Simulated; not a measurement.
# F8Ba2Cu2, PBE: a self-consistent calculation at fixed positions

Program: an electronic-structure code (development build), plane waves with its own PAW datasets. The cell matches entry 1534092 of the Crystallography Open Database, at 1.013 times its volume per atom.

## Input

Lengths are in Å, energies in eV and positions fractional. Keys for the starting density, mixing and convergence are left out.

```yaml
crystal:
  lattice:
    - [4.495083, 0.0, 0.0]
    - [2.247541, -7.015784, 0.0]
    - [0.0, 0.0, -5.574666]
  atoms:
    - { symbol: F, position: [0.9321, 0.1358, 0.965] }
    - { symbol: F, position: [0.0679, 0.8642, 0.465] }
    - { symbol: F, position: [0.4812, 0.0376, 0.6635] }
    - { symbol: F, position: [0.5188, 0.9624, 0.1635] }
    - { symbol: F, position: [0.302, 0.396, 0.7573] }
    - { symbol: F, position: [0.698, 0.604, 0.2573] }
    - { symbol: F, position: [0.3291, 0.3418, 0.245] }
    - { symbol: F, position: [0.6709, 0.6582, 0.745] }
    - { symbol: Ba, position: [0.137, 0.726, 0.0] }
    - { symbol: Ba, position: [0.863, 0.274, 0.5] }
    - { symbol: Cu, position: [0.4074, 0.1852, 0.9761] }
    - { symbol: Cu, position: [0.5926, 0.8148, 0.4761] }
kpoints:
  mp_grid: { grid: [4, 3, 3], shift: [0.5, 0.5, 0.0] }
magnetization:
  spin_polarized: false
scf:
  occupations: { method: fermi_dirac, width: 0.0186 }
  lower_state_search: "off"
hamiltonian:
  pseudopotentials: { kind: paw }
  xc: pbe
basis:
  ecutwfc: 420
```

## Result

- Free energy: -31626.2183 eV per cell, -2635.5182 eV per atom (its zero depends on the PAW datasets)
- Energy extrapolated to zero smearing: -31626.2117 eV per cell
- Valence electrons: 114
- k-points at the start of the run: 12
- Spin: not polarised

Electrons near each atom are the smooth valence density's integral over a sphere (radii in Å: F 0.96, Ba 1.40, Cu 1.40). The spheres may overlap, only waves up to 11 Å⁻¹ are summed, and the values aren't ionic charges.

| Atom | Electrons |
|---|---|
| F 1 | 6.68 |
| F 2 | 6.68 |
| F 3 | 6.72 |
| F 4 | 6.72 |
| F 5 | 6.71 |
| F 6 | 6.71 |
| F 7 | 6.72 |
| F 8 | 6.72 |
| Ba 9 | 7.32 |
| Ba 10 | 7.32 |
| Cu 11 | 19.04 |
| Cu 12 | 19.04 |

Long-wave Fourier components of the smooth valence density, as its integral over the cell times exp(-iG·r), in electrons:

| h k l | d, Å | Re | Im |
|---|---|---|---|
| 0 1 0 | 7.016 | 15.6 | 0.00 |
| 0 1 1 | 4.365 | 6.19 | -26.9 |
| 0 1 -1 | 4.365 | -6.19 | -26.9 |
| 1 0 0 | 4.281 | -30.8 | 0.00 |
| 1 1 0 | 4.281 | -30.8 | 0.00 |
| 0 2 0 | 3.508 | -22.3 | 0.00 |
| 1 0 1 | 3.395 | 3.38 | -18.2 |
| 1 0 -1 | 3.395 | -3.38 | -18.2 |
| 1 1 1 | 3.395 | -3.38 | 18.2 |
| 1 1 -1 | 3.395 | 3.38 | 18.2 |
| 1 -1 0 | 3.241 | 12.1 | 0.00 |
| 1 2 0 | 3.241 | 12.1 | 0.00 |
| 0 2 1 | 2.969 | 9.24 | -29.9 |
| 0 2 -1 | 2.969 | -9.24 | -29.9 |

This state isn't known to be the ground state.
